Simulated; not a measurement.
# Ba12O12, r2SCAN +U: a self-consistent calculation at fixed positions

Program: an electronic-structure code (development build), plane waves with its own PAW datasets. The cell is a crystal's, with a point defect. It was generated, and needn't be a real material.

## Input

Lengths are in Å, energies in eV and positions fractional. Keys for the starting density, mixing and convergence are left out.

```yaml
crystal:
  lattice:
    - [0.0, 5.62264521, 5.62264521]
    - [5.62264521, 0.0, 5.62264521]
    - [8.43396781, 8.43396781, 0.0]
  atoms:
    - { symbol: Ba, position: [0.0, 0.0, 0.0] }
    - { symbol: Ba, position: [0.0, 0.0, 0.333333333] }
    - { symbol: Ba, position: [0.008730556, 0.008730556, 0.660846296] }
    - { symbol: Ba, position: [0.008730556, 0.491269444, 0.005820371] }
    - { symbol: Ba, position: [0.0, 0.5, 0.333333333] }
    - { symbol: Ba, position: [0.008730556, 0.491269444, 0.660846296] }
    - { symbol: Ba, position: [0.491269444, 0.008730556, 0.005820371] }
    - { symbol: Ba, position: [0.5, 0.0, 0.333333333] }
    - { symbol: Ba, position: [0.491269444, 0.008730556, 0.660846296] }
    - { symbol: Ba, position: [0.491269444, 0.491269444, 0.005820371] }
    - { symbol: Ba, position: [0.5, 0.5, 0.333333333] }
    - { symbol: Ba, position: [0.5, 0.5, 0.666666667] }
    - { symbol: O, position: [0.25, 0.25, 0.166666667] }
    - { symbol: O, position: [0.25, 0.25, 0.5] }
    - { symbol: O, position: [0.25, 0.25, 0.833333333] }
    - { symbol: O, position: [0.25, 0.75, 0.166666667] }
    - { symbol: O, position: [0.25, 0.75, 0.5] }
    - { symbol: O, position: [0.25, 0.75, 0.833333333] }
    - { symbol: O, position: [0.75, 0.25, 0.166666667] }
    - { symbol: O, position: [0.75, 0.25, 0.5] }
    - { symbol: O, position: [0.75, 0.25, 0.833333333] }
    - { symbol: O, position: [0.75, 0.75, 0.166666667] }
    - { symbol: O, position: [0.75, 0.75, 0.5] }
    - { symbol: O, position: [0.75, 0.75, 0.833333333], spin: 1.0 }
kpoints:
  mp_grid: { grid: [3, 3, 2], shift: [0.0, 0.0, 0.5] }
magnetization:
  spin_polarized: true
scf:
  occupations: { method: gaussian, width: 0.0608 }
hamiltonian:
  pseudopotentials: { kind: paw }
  xc: r2scan
  hubbard:
    projectors: all-electron-ortho-atomic
    sites: [{ species: O, l: p, u_eff: 8.53 }]
basis:
  ecutwfc: 500
total_charge: 1
```

## Result

- Free energy: -78417.1399 eV per cell, -3267.3808 eV per atom (its zero depends on the PAW datasets)
- Energy extrapolated to zero smearing: -78417.1399 eV per cell
- Valence electrons: 191
- k-points at the start of the run: 6
- Spin: collinear
- Total spin moment of the cell: about 1.0 μB

Electrons near each atom are the smooth valence density's integral over a sphere (radii in Å: Ba 1.40, O 0.95). The spheres may overlap, only waves up to 11 Å⁻¹ are summed, and the values aren't ionic charges. The spin moments are the program's own, from other spheres that don't overlap.

| Atom | Electrons | Spin moment, μB |
|---|---|---|
| Ba 1 | 7.34 | 0.00 |
| Ba 2 | 7.33 | 0.00 |
| Ba 3 | 7.33 | 0.01 |
| Ba 4 | 7.33 | 0.00 |
| Ba 5 | 7.33 | 0.00 |
| Ba 6 | 7.33 | 0.00 |
| Ba 7 | 7.33 | 0.00 |
| Ba 8 | 7.33 | 0.00 |
| Ba 9 | 7.33 | 0.00 |
| Ba 10 | 7.33 | 0.01 |
| Ba 11 | 7.33 | 0.00 |
| Ba 12 | 7.34 | 0.00 |
| O 13 | 5.73 | 0.00 |
| O 14 | 5.73 | 0.00 |
| O 15 | 5.71 | 0.00 |
| O 16 | 5.71 | 0.00 |
| O 17 | 5.71 | 0.00 |
| O 18 | 5.71 | 0.00 |
| O 19 | 5.71 | 0.00 |
| O 20 | 5.71 | 0.00 |
| O 21 | 5.71 | 0.00 |
| O 22 | 5.71 | 0.00 |
| O 23 | 5.71 | 0.00 |
| O 24 | 5.46 | 0.94 |

Long-wave Fourier components of the smooth valence density, as its integral over the cell times exp(-iG·r), in electrons:

| h k l | d, Å | Re | Im |
|---|---|---|---|
| 0 0 1 | 9.739 | -0.96 | -1.67 |
| 1 1 1 | 6.886 | 1.12 | 1.95 |
| 0 1 0 | 6.492 | 0.00 | -2.75 |
| 1 0 0 | 6.492 | 0.00 | -2.75 |
| 1 0 1 | 6.492 | 1.17 | -0.68 |
| 0 1 1 | 6.492 | 1.17 | -0.68 |
| 1 1 0 | 5.623 | 0.36 | 0.00 |
| 1 1 2 | 5.623 | -1.25 | 2.17 |
| 0 0 2 | 4.869 | 1.29 | -2.23 |
| 0 1 -1 | 4.724 | -1.25 | -0.72 |
| 1 0 -1 | 4.724 | -1.25 | -0.72 |
| 0 1 2 | 4.724 | -0.11 | -0.06 |
| 1 0 2 | 4.724 | -0.11 | -0.06 |
| 1 -1 0 | 3.976 | -0.31 | 0.00 |

This state isn't known to be the ground state.
